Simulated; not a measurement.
# CuFe3B2, r2SCAN: a self-consistent calculation at fixed positions

Program: an electronic-structure code (development build), plane waves with its own PAW datasets. The cell is a known structure type with other elements put in, at an estimated volume. It was generated, and needn't be a real material.

## Input

Lengths are in Å, energies in eV and positions fractional. Keys for the starting density, mixing and convergence are left out.

```yaml
crystal:
  lattice:
    - [2.371831, 4.108128, 0.0]
    - [-2.371831, 4.108128, 0.0]
    - [0.0, 0.0, 2.814642]
  atoms:
    - { symbol: Cu, position: [0.0, 0.0, 0.0] }
    - { symbol: Fe, position: [0.5, 0.5, 0.5] }
    - { symbol: Fe, position: [0.5, 0.0, 0.5] }
    - { symbol: Fe, position: [0.0, 0.5, 0.5] }
    - { symbol: B, position: [0.3333, 0.3334, 0.0] }
    - { symbol: B, position: [0.6666, 0.6667, 0.0] }
kpoints:
  mp_grid: { grid: [5, 5, 6], shift: [0.0, 0.0, 0.0] }
magnetization:
  spin_polarized: false
scf:
  occupations: { method: fermi_dirac }
  lower_state_search: "off"
hamiltonian:
  pseudopotentials: { kind: paw }
  xc: r2scan
basis:
  ecutwfc: 500
```

## Result

- Free energy: -20398.9499 eV per cell, -3399.8250 eV per atom (its zero depends on the PAW datasets)
- Energy extrapolated to zero smearing: -20398.7883 eV per cell
- Valence electrons: 73
- k-points at the start of the run: 36
- Spin: not polarised

Electrons near each atom are the smooth valence density's integral over a sphere (radii in Å: Cu 1.40, Fe 1.40, B 1.15). The spheres may overlap, only waves up to 11 Å⁻¹ are summed, and the values aren't ionic charges.

| Atom | Electrons |
|---|---|
| Cu 1 | 18.54 |
| Fe 2 | 16.95 |
| Fe 3 | 16.95 |
| Fe 4 | 16.95 |
| B 5 | 3.58 |
| B 6 | 3.58 |

Long-wave Fourier components of the smooth valence density, as its integral over the cell times exp(-iG·r), in electrons:

| h k l | d, Å | Re | Im |
|---|---|---|---|
| 0 1 0 | 4.108 | 1.09 | 0.00 |
| 1 0 0 | 4.108 | 1.09 | 0.00 |
| 1 1 0 | 4.108 | 1.09 | 0.00 |
| 0 0 1 | 2.815 | -16.5 | 0.00 |
| 1 -1 0 | 2.372 | 4.86 | 0.00 |
| 1 2 0 | 2.372 | 4.86 | 0.00 |
| 2 1 0 | 2.372 | 4.86 | 0.00 |
| 0 1 1 | 2.322 | 21.4 | 0.00 |
| 0 1 -1 | 2.322 | 21.4 | 0.00 |
| 1 0 1 | 2.322 | 21.4 | 0.00 |
| 1 0 -1 | 2.322 | 21.4 | 0.00 |
| 1 1 1 | 2.322 | 21.4 | 0.00 |
| 1 1 -1 | 2.322 | 21.4 | 0.00 |
| 0 2 0 | 2.054 | 36.9 | 0.00 |

This state isn't known to be the ground state.
